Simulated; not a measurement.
# EuBi2Mg2, PBE: a self-consistent calculation at fixed positions

Program: an electronic-structure code (development build), plane waves with its own PAW datasets. The cell matches entry 4326719 of the Crystallography Open Database, at 1.022 times its volume per atom.

## Input

Lengths are in Å, energies in eV and positions fractional. Keys for the starting density, mixing and convergence are left out.

```yaml
crystal:
  lattice:
    - [4.806885, 0.0, 0.0]
    - [-2.403443, 4.162888, 0.0]
    - [0.0, 0.0, 7.89445]
  atoms:
    - { symbol: Eu, position: [0.0, 0.0, 0.0] }
    - { symbol: Bi, position: [0.6667, 0.3333, 0.24992] }
    - { symbol: Bi, position: [0.3333, 0.6667, 0.75008] }
    - { symbol: Mg, position: [0.6667, 0.3333, 0.6276] }
    - { symbol: Mg, position: [0.3333, 0.6667, 0.3724] }
kpoints:
  mp_grid: { grid: [4, 4, 3], shift: [0.0, 0.0, 0.5] }
magnetization:
  spin_polarized: false
scf:
  occupations: { method: fermi_dirac }
  lower_state_search: "off"
hamiltonian:
  pseudopotentials: { kind: paw }
  xc: pbe
basis:
  ecutwfc: 420
```

## Result

- Free energy: -37403.0311 eV per cell, -7480.6062 eV per atom (its zero depends on the PAW datasets)
- Energy extrapolated to zero smearing: -37402.5491 eV per cell
- Valence electrons: 67
- k-points at the start of the run: 17
- Spin: not polarised

Electrons near each atom are the smooth valence density's integral over a sphere (radii in Å: Eu 1.40, Bi 1.40, Mg 1.40). The spheres may overlap, only waves up to 11 Å⁻¹ are summed, and the values aren't ionic charges.

| Atom | Electrons |
|---|---|
| Eu 1 | 14.69 |
| Bi 2 | 13.02 |
| Bi 3 | 13.02 |
| Mg 4 | 8.85 |
| Mg 5 | 8.85 |

Long-wave Fourier components of the smooth valence density, as its integral over the cell times exp(-iG·r), in electrons:

| h k l | d, Å | Re | Im |
|---|---|---|---|
| 0 0 1 | 7.894 | 2.37 | 0.00 |
| 0 1 0 | 4.163 | -6.42 | 0.00 |
| 1 0 0 | 4.163 | -6.42 | 0.00 |
| 1 -1 0 | 4.163 | -6.44 | 0.00 |
| 0 0 2 | 3.947 | -9.11 | 0.00 |
| 0 1 1 | 3.682 | 9.42 | 0.00 |
| 0 1 -1 | 3.682 | 23.7 | 0.00 |
| 1 0 1 | 3.682 | 23.7 | 0.00 |
| 1 0 -1 | 3.682 | 9.42 | 0.00 |
| 1 -1 1 | 3.682 | 9.42 | 0.00 |
| 1 -1 -1 | 3.682 | 23.8 | 0.00 |
| 0 1 2 | 2.864 | 5.05 | 0.00 |
| 0 1 -2 | 2.864 | 29.0 | 0.00 |
| 1 0 2 | 2.864 | 29.0 | 0.00 |

This state isn't known to be the ground state.
